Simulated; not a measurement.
# Bi2Cd2I2Se4, PBE0: a self-consistent calculation at fixed positions

Program: an electronic-structure code (development build), plane waves with its own PAW datasets. The cell is strained, with displaced atoms. It was generated, and needn't be a real material.

## Input

Lengths are in Å, energies in eV and positions fractional. Keys for the starting density, mixing and convergence are left out.

```yaml
crystal:
  lattice:
    - [-0.025619, 4.200889, 0.052194]
    - [6.922664, -2.142182, 0.095295]
    - [-0.022763, -0.127854, -10.212888]
  atoms:
    - { symbol: Bi, position: [0.29671, 0.584308, 0.306855] }
    - { symbol: Bi, position: [0.679589, 0.422364, 0.694326] }
    - { symbol: Cd, position: [0.011371, 0.999651, 0.504545] }
    - { symbol: Cd, position: [0.003453, 0.004028, 0.010742] }
    - { symbol: I, position: [0.354107, 0.735159, 0.902755] }
    - { symbol: I, position: [0.648058, 0.266574, 0.090296] }
    - { symbol: Se, position: [0.958256, 0.845841, 0.251143] }
    - { symbol: Se, position: [0.109756, 0.143692, 0.755207] }
    - { symbol: Se, position: [0.365899, 0.705787, 0.562981] }
    - { symbol: Se, position: [0.671002, 0.290735, 0.440509] }
kpoints:
  mp_grid: { grid: [3, 2, 1], shift: [0, 0, 0] }
magnetization:
  spin_polarized: false
scf:
  occupations: { method: fermi_dirac }
hamiltonian:
  pseudopotentials: { kind: paw }
  xc: pbe0
basis:
  ecutwfc: 420
```

## Result

The hybrid ran on the mesh above. Its free energy and density were then corrected to a 5×3×2 mesh, by adding the change that a PBE run showed between the two meshes.

- Free energy: -78229.2263 eV per cell, -7822.9226 eV per atom (its zero depends on the PAW datasets)
- Valence electrons: 168
- k-points at the start of the run: 4
- Spin: not polarised

Electrons near each atom are the smooth valence density's integral over a sphere (radii in Å: Bi 1.40, Cd 1.40, I 1.40, Se 1.40). The spheres may overlap, only waves up to 11 Å⁻¹ are summed, and the values aren't ionic charges.

| Atom | Electrons |
|---|---|
| Bi 1 | 12.61 |
| Bi 2 | 12.61 |
| Cd 3 | 18.53 |
| Cd 4 | 18.62 |
| I 5 | 15.12 |
| I 6 | 15.13 |
| Se 7 | 15.02 |
| Se 8 | 14.99 |
| Se 9 | 14.97 |
| Se 10 | 14.96 |

Long-wave Fourier components of the smooth valence density, as its integral over the cell times exp(-iG·r), in electrons:

| h k l | d, Å | Re | Im |
|---|---|---|---|
| 0 0 1 | 10.209 | -11.0 | 0.21 |
| 0 1 0 | 6.909 | 20.7 | 0.53 |
| 0 1 -1 | 5.776 | 4.51 | -0.91 |
| 0 1 1 | 5.669 | 19.5 | -1.57 |
| 0 0 2 | 5.104 | 19.4 | -1.98 |
| 0 1 -2 | 4.145 | 36.0 | -0.53 |
| 0 1 2 | 4.067 | 11.9 | -4.52 |
| 1 -1 0 | 4.032 | 16.2 | -4.87 |
| 1 0 0 | 4.004 | 16.6 | -4.99 |
| 1 -1 -1 | 3.774 | 10.2 | -4.78 |
| 1 0 -1 | 3.766 | -8.92 | 4.98 |
| 1 -1 1 | 3.727 | -7.96 | 3.53 |
| 1 0 1 | 3.691 | 16.1 | -6.11 |
| 0 2 0 | 3.455 | -11.0 | -1.77 |

This state isn't known to be the ground state.
